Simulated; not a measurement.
# W2Se4, r2SCAN0: a self-consistent calculation at fixed positions

Program: an electronic-structure code (development build), plane waves with its own PAW datasets. The cell is strained, with displaced atoms. It was generated, and needn't be a real material.

## Input

Lengths are in Å, energies in eV and positions fractional. Keys for the starting density, mixing and convergence are left out.

```yaml
crystal:
  lattice:
    - [3.229594, -0.00564, 0.060637]
    - [-1.619682, 2.927142, -0.031982]
    - [0.239446, -0.007584, 12.915607]
  atoms:
    - { symbol: W, position: [0.412166, 0.656459, 0.259298], spin: 1.0 }
    - { symbol: W, position: [0.619852, 0.385549, 0.746248], spin: 1.0 }
    - { symbol: Se, position: [0.361437, 0.696808, 0.615787] }
    - { symbol: Se, position: [0.761221, 0.370548, 0.109851] }
    - { symbol: Se, position: [0.344625, 0.723578, 0.873196] }
    - { symbol: Se, position: [0.630354, 0.265927, 0.376904] }
kpoints:
  mp_grid: { grid: [4, 4, 1], shift: [0, 0, 0] }
magnetization:
  spin_polarized: true
scf:
  occupations: { method: fermi_dirac }
hamiltonian:
  pseudopotentials: { kind: paw }
  xc: r2scan0
basis:
  ecutwfc: 500
```

## Result

The hybrid ran on the mesh above. Its free energy and density were then corrected to a 6×6×2 mesh, by adding the change that an r2SCAN run showed between the two meshes.

- Free energy: -42697.8613 eV per cell, -7116.3102 eV per atom (its zero depends on the PAW datasets)
- Valence electrons: 92
- k-points at the start of the run: 10
- Spin: collinear, with every site's spin moment under 0.01 μB

Electrons near each atom are the smooth valence density's integral over a sphere (radii in Å: W 1.40, Se 1.40). The spheres may overlap, only waves up to 11 Å⁻¹ are summed, and the values aren't ionic charges.

| Atom | Electrons |
|---|---|
| W 1 | 12.49 |
| W 2 | 12.57 |
| Se 3 | 15.26 |
| Se 4 | 15.00 |
| Se 5 | 15.31 |
| Se 6 | 15.46 |

Long-wave Fourier components of the smooth valence density, as its integral over the cell times exp(-iG·r), in electrons:

| h k l | d, Å | Re | Im |
|---|---|---|---|
| 0 0 1 | 12.909 | -0.98 | 0.72 |
| 0 0 2 | 6.454 | -19.3 | 1.16 |
| 0 0 3 | 4.303 | 3.01 | -1.56 |
| 0 0 4 | 3.227 | -28.9 | -7.89 |
| 0 1 0 | 2.924 | -23.0 | 3.48 |
| 0 1 -1 | 2.853 | 12.9 | 0.82 |
| 0 1 1 | 2.851 | -19.1 | 1.64 |
| 1 -1 0 | 2.830 | -27.0 | 1.74 |
| 1 0 0 | 2.822 | -29.7 | 2.47 |
| 1 -1 1 | 2.784 | -9.99 | 0.02 |
| 1 0 1 | 2.776 | 22.2 | -0.78 |
| 1 -1 -1 | 2.745 | 4.90 | -2.74 |
| 1 0 -1 | 2.739 | -8.18 | 5.78 |
| 0 1 -2 | 2.665 | 4.93 | -8.94 |

This state isn't known to be the ground state.
